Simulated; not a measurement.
# Bi4O4I4, a composed functional: a self-consistent calculation at fixed positions

Program: an electronic-structure code (development build), plane waves with its own PAW datasets. The cell is strained, with displaced atoms. It was generated, and needn't be a real material.

## Input

Lengths are in Å, energies in eV and positions fractional. Keys for the starting density, mixing and convergence are left out.

```yaml
crystal:
  lattice:
    - [8.291116, -0.165957, -0.122663]
    - [-0.082979, 4.142482, 0.0321]
    - [-0.108117, 0.056587, 7.080393]
  atoms:
    - { symbol: Bi, position: [0.998226, 0.514582, 0.119463] }
    - { symbol: Bi, position: [0.504006, 0.474474, 0.10684] }
    - { symbol: Bi, position: [0.243104, 0.99995, 0.847648] }
    - { symbol: Bi, position: [0.737539, 0.997466, 0.849501] }
    - { symbol: O, position: [0.00564, 0.993121, 0.015195] }
    - { symbol: O, position: [0.495921, 0.987212, 0.989557] }
    - { symbol: O, position: [0.238447, 0.521918, 0.985112] }
    - { symbol: O, position: [0.743611, 0.527462, 0.998185] }
    - { symbol: I, position: [0.988838, 0.44296, 0.649413] }
    - { symbol: I, position: [0.513387, 0.512376, 0.69211] }
    - { symbol: I, position: [0.236745, 0.958301, 0.323808] }
    - { symbol: I, position: [0.741751, 0.94492, 0.321784] }
kpoints:
  mp_grid: { grid: [2, 4, 3], shift: [0.5, 0.0, 0.5] }
magnetization:
  spin_polarized: false
scf:
  occupations: { method: fermi_dirac }
  lower_state_search: "off"
hamiltonian:
  pseudopotentials: { kind: paw }
  xc: { exchange: r2scan, correlation: pbe }
basis:
  ecutwfc: 500
```

## Result

- Free energy: -82019.6122 eV per cell, -6834.9677 eV per atom (its zero depends on the PAW datasets)
- Energy extrapolated to zero smearing: -82019.6120 eV per cell
- Valence electrons: 152
- k-points at the start of the run: 12
- Spin: not polarised

Electrons near each atom are the smooth valence density's integral over a sphere (radii in Å: Bi 1.40, O 0.95, I 1.40). The spheres may overlap, only waves up to 11 Å⁻¹ are summed, and the values aren't ionic charges.

| Atom | Electrons |
|---|---|
| Bi 1 | 12.82 |
| Bi 2 | 12.82 |
| Bi 3 | 12.67 |
| Bi 4 | 12.72 |
| O 5 | 5.78 |
| O 6 | 5.81 |
| O 7 | 5.77 |
| O 8 | 5.82 |
| I 9 | 15.22 |
| I 10 | 15.29 |
| I 11 | 15.22 |
| I 12 | 15.23 |

Long-wave Fourier components of the smooth valence density, as its integral over the cell times exp(-iG·r), in electrons:

| h k l | d, Å | Re | Im |
|---|---|---|---|
| 1 0 0 | 8.283 | 0.28 | 2.55 |
| 0 0 1 | 7.077 | 29.4 | 3.67 |
| 1 0 -1 | 5.461 | -3.24 | 3.32 |
| 1 0 1 | 5.304 | -5.22 | -4.74 |
| 2 0 0 | 4.142 | 0.12 | -7.77 |
| 0 1 0 | 4.140 | -0.05 | 5.80 |
| 1 -1 0 | 3.763 | 1.53 | 0.20 |
| 1 1 0 | 3.646 | -0.48 | -5.52 |
| 2 0 -1 | 3.622 | 3.36 | -14.8 |
| 0 1 1 | 3.597 | 5.85 | -12.6 |
| 0 1 -1 | 3.550 | -10.5 | 13.9 |
| 0 0 2 | 3.539 | -10.2 | -0.35 |
| 2 0 1 | 3.529 | 2.11 | 11.5 |
| 1 -1 -1 | 3.360 | 6.79 | -3.75 |

This state isn't known to be the ground state.
